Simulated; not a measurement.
# CaHfO3, r2SCAN: a self-consistent calculation at fixed positions

Program: an electronic-structure code (development build), plane waves with its own PAW datasets. The cell is a known structure type with other elements put in, then strained and with its atoms displaced. It was generated, and needn't be a real material.

## Input

Lengths are in Å, energies in eV and positions fractional. Keys for the starting density, mixing and convergence are left out.

```yaml
crystal:
  lattice:
    - [3.981915, 0.011952, 0.021418]
    - [0.011952, 3.944013, 0.021987]
    - [0.021418, 0.021987, 3.967393]
  atoms:
    - { symbol: Ca, position: [0.003752, 0.991879, 0.004381] }
    - { symbol: Hf, position: [0.493192, 0.500468, 0.498445] }
    - { symbol: O, position: [0.512012, 0.497167, 0.996143] }
    - { symbol: O, position: [0.991683, 0.499418, 0.495503] }
    - { symbol: O, position: [0.494085, 0.997803, 0.498773] }
kpoints:
  mp_grid: { grid: [5, 5, 5], shift: [0.5, 0.5, 0.0] }
magnetization:
  spin_polarized: false
scf:
  occupations: { method: fermi_dirac }
  lower_state_search: "off"
hamiltonian:
  pseudopotentials: { kind: paw }
  xc: r2scan
basis:
  ecutwfc: 500
```

## Result

- Free energy: -19269.7384 eV per cell, -3853.9477 eV per atom (its zero depends on the PAW datasets)
- Energy extrapolated to zero smearing: -19269.7384 eV per cell
- Valence electrons: 54
- k-points at the start of the run: 63
- Spin: not polarised

Electrons near each atom are the smooth valence density's integral over a sphere (radii in Å: Ca 1.40, Hf 1.40, O 0.95). The spheres may overlap, only waves up to 11 Å⁻¹ are summed, and the values aren't ionic charges.

| Atom | Electrons |
|---|---|
| Ca 1 | 8.29 |
| Hf 2 | 25.12 |
| O 3 | 5.86 |
| O 4 | 5.86 |
| O 5 | 5.88 |

Long-wave Fourier components of the smooth valence density, as the integral over the cell of the density times exp(-iG·r), in electrons:

| h k l | d, Å | Re | Im |
|---|---|---|---|
| 1 0 0 | 3.982 | -18.6 | -0.55 |
| 0 0 1 | 3.967 | -18.6 | -0.45 |
| 0 1 0 | 3.944 | -18.6 | 0.37 |
| 1 0 1 | 2.825 | 17.6 | 0.68 |
| 0 1 1 | 2.812 | 17.5 | 0.10 |
| 1 1 0 | 2.810 | 17.5 | 0.09 |
| 1 0 -1 | 2.795 | 17.5 | 1.04 |
| 1 -1 0 | 2.794 | 17.4 | -0.36 |
| 0 1 -1 | 2.781 | 17.4 | 0.09 |
| 1 1 1 | 2.310 | 1.15 | -0.30 |
| 1 -1 -1 | 2.284 | 1.08 | -1.01 |
| 1 -1 1 | 2.284 | 1.08 | -1.08 |
| 1 1 -1 | 2.277 | 1.07 | -0.23 |
| 2 0 0 | 1.991 | 24.8 | 0.97 |

This state isn't known to be the ground state.
